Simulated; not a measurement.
# Pb2Ag2Br2O2, B3LYP5: a self-consistent calculation at fixed positions

Program: an electronic-structure code (development build), plane waves with its own PAW datasets. The cell matches entry 1509154 of the Crystallography Open Database, at 0.982 times its volume per atom.

## Input

Lengths are in Å, energies in eV and positions fractional. Keys for the starting density, mixing and convergence are left out.

```yaml
crystal:
  lattice:
    - [3.957236, 0.0, 0.0]
    - [0.0, 3.957236, 0.0]
    - [0.0, 0.0, 11.003919]
  atoms:
    - { symbol: Pb, position: [0.25, 0.25, 0.8912] }
    - { symbol: Pb, position: [0.75, 0.75, 0.1088] }
    - { symbol: Ag, position: [0.25, 0.25, 0.3447] }
    - { symbol: Ag, position: [0.75, 0.75, 0.6553] }
    - { symbol: Br, position: [0.25, 0.25, 0.596] }
    - { symbol: Br, position: [0.75, 0.75, 0.404] }
    - { symbol: O, position: [0.75, 0.25, 0.0] }
    - { symbol: O, position: [0.25, 0.75, 0.0] }
kpoints:
  mp_grid: { grid: [3, 3, 1], shift: [0, 0, 0] }
magnetization:
  spin_polarized: false
scf:
  occupations: { method: fermi_dirac }
hamiltonian:
  pseudopotentials: { kind: paw }
  xc: b3lyp5
basis:
  ecutwfc: 420
```

## Result

The hybrid ran on the mesh above. Its free energy and density were then corrected to a 5×5×2 mesh, by adding the change that a BLYP run showed between the two meshes.

- Free energy: -45739.2980 eV per cell, -5717.4123 eV per atom (its zero depends on the PAW datasets)
- Valence electrons: 92
- k-points at the start of the run: 3
- Spin: not polarised

Electrons near each atom are the smooth valence density's integral over a sphere (radii in Å: Pb 1.40, Ag 1.40, Br 1.40, O 0.95). The spheres may overlap, only waves up to 11 Å⁻¹ are summed, and the values aren't ionic charges.

| Atom | Electrons |
|---|---|
| Pb 1 | 11.99 |
| Pb 2 | 11.99 |
| Ag 3 | 17.88 |
| Ag 4 | 17.88 |
| Br 5 | 6.15 |
| Br 6 | 6.15 |
| O 7 | 5.69 |
| O 8 | 5.69 |

Long-wave Fourier components of the smooth valence density, as its integral over the cell times exp(-iG·r), in electrons:

| h k l | d, Å | Re | Im |
|---|---|---|---|
| 0 0 1 | 11.004 | 0.93 | 0.00 |
| 0 0 2 | 5.502 | 7.32 | 0.00 |
| 0 1 1 | 3.724 | -7.74 | 0.00 |
| 0 1 -1 | 3.724 | 7.74 | 0.00 |
| 1 0 1 | 3.724 | -7.74 | 0.00 |
| 1 0 -1 | 3.724 | 7.74 | 0.00 |
| 0 0 3 | 3.668 | 31.6 | 0.00 |
| 0 1 2 | 3.213 | 34.3 | 0.00 |
| 0 1 -2 | 3.213 | -34.3 | 0.00 |
| 1 0 2 | 3.213 | 34.3 | 0.00 |
| 1 0 -2 | 3.213 | -34.3 | 0.00 |
| 1 1 0 | 2.798 | -34.3 | 0.00 |
| 1 -1 0 | 2.798 | 34.3 | 0.00 |
| 0 0 4 | 2.751 | -24.9 | 0.00 |

This state isn't known to be the ground state.
